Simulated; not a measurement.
# Ca2Sb2Cu2, a composed functional: a self-consistent calculation at fixed positions

Program: an electronic-structure code (development build), plane waves with its own PAW datasets. The cell is strained, with displaced atoms. It was generated, and needn't be a real material.

## Input

Lengths are in Å, energies in eV and positions fractional. Keys for the starting density, mixing and convergence are left out.

```yaml
crystal:
  lattice:
    - [4.404189, 0.030318, -0.046808]
    - [-2.175839, 3.808648, -0.038561]
    - [-0.085665, -0.130949, 8.197934]
  atoms:
    - { symbol: Ca, position: [0.975139, 0.020671, 0.006623] }
    - { symbol: Ca, position: [0.023513, 0.043429, 0.486353] }
    - { symbol: Sb, position: [0.39811, 0.730267, 0.731047] }
    - { symbol: Sb, position: [0.718971, 0.349399, 0.24163] }
    - { symbol: Cu, position: [0.276731, 0.575439, 0.252673], spin: 1.0 }
    - { symbol: Cu, position: [0.628113, 0.295873, 0.750492], spin: 1.0 }
kpoints:
  mp_grid: { grid: [3, 3, 1], shift: [0, 0, 0] }
magnetization:
  spin_polarized: true
scf:
  occupations: { method: fermi_dirac, width: 0.1425 }
hamiltonian:
  pseudopotentials: { kind: paw }
  xc:
    exchange: hjs_pbesol
    correlation: pbesol
    exx: { coeff: 0.24, omega: 0.175 }
basis:
  ecutwfc: 420
```

## Result

The hybrid ran on the mesh above. Its free energy and density were then corrected to a 5×5×3 mesh, by adding the change that a PBEsol run showed between the two meshes.

- Free energy: -29664.6276 eV per cell, -4944.1046 eV per atom (its zero depends on the PAW datasets)
- Valence electrons: 88
- k-points at the start of the run: 5
- Spin: collinear, with every site's spin moment under 0.01 μB

Electrons near each atom are the smooth valence density's integral over a sphere (radii in Å: Ca 1.40, Sb 1.40, Cu 1.40). The spheres may overlap, only waves up to 11 Å⁻¹ are summed, and the values aren't ionic charges.

| Atom | Electrons |
|---|---|
| Ca 1 | 8.41 |
| Ca 2 | 8.41 |
| Sb 3 | 13.48 |
| Sb 4 | 13.56 |
| Cu 5 | 18.91 |
| Cu 6 | 18.84 |

Long-wave Fourier components of the smooth valence density, as the integral over the cell of the density times exp(-iG·r), in electrons:

| h k l | d, Å | Re | Im |
|---|---|---|---|
| 0 0 1 | 8.193 | -1.15 | -1.19 |
| 0 0 2 | 4.097 | -40.8 | -2.54 |
| 1 0 0 | 3.837 | -11.3 | -0.05 |
| 0 1 0 | 3.822 | -13.4 | -8.80 |
| 1 -1 0 | 3.794 | -12.4 | 5.54 |
| 1 0 -1 | 3.522 | 11.6 | 18.6 |
| 0 1 -1 | 3.507 | -3.44 | -14.2 |
| 1 -1 -1 | 3.445 | -12.4 | 1.12 |
| 1 -1 1 | 3.440 | 12.6 | -2.56 |
| 1 0 1 | 3.430 | -9.91 | -11.5 |
| 0 1 1 | 3.422 | 4.09 | 12.3 |
| 1 0 -2 | 2.850 | 30.7 | -1.64 |
| 0 1 -2 | 2.840 | 31.7 | 3.01 |
| 1 -1 -2 | 2.786 | 30.3 | -1.94 |

This state isn't known to be the ground state.
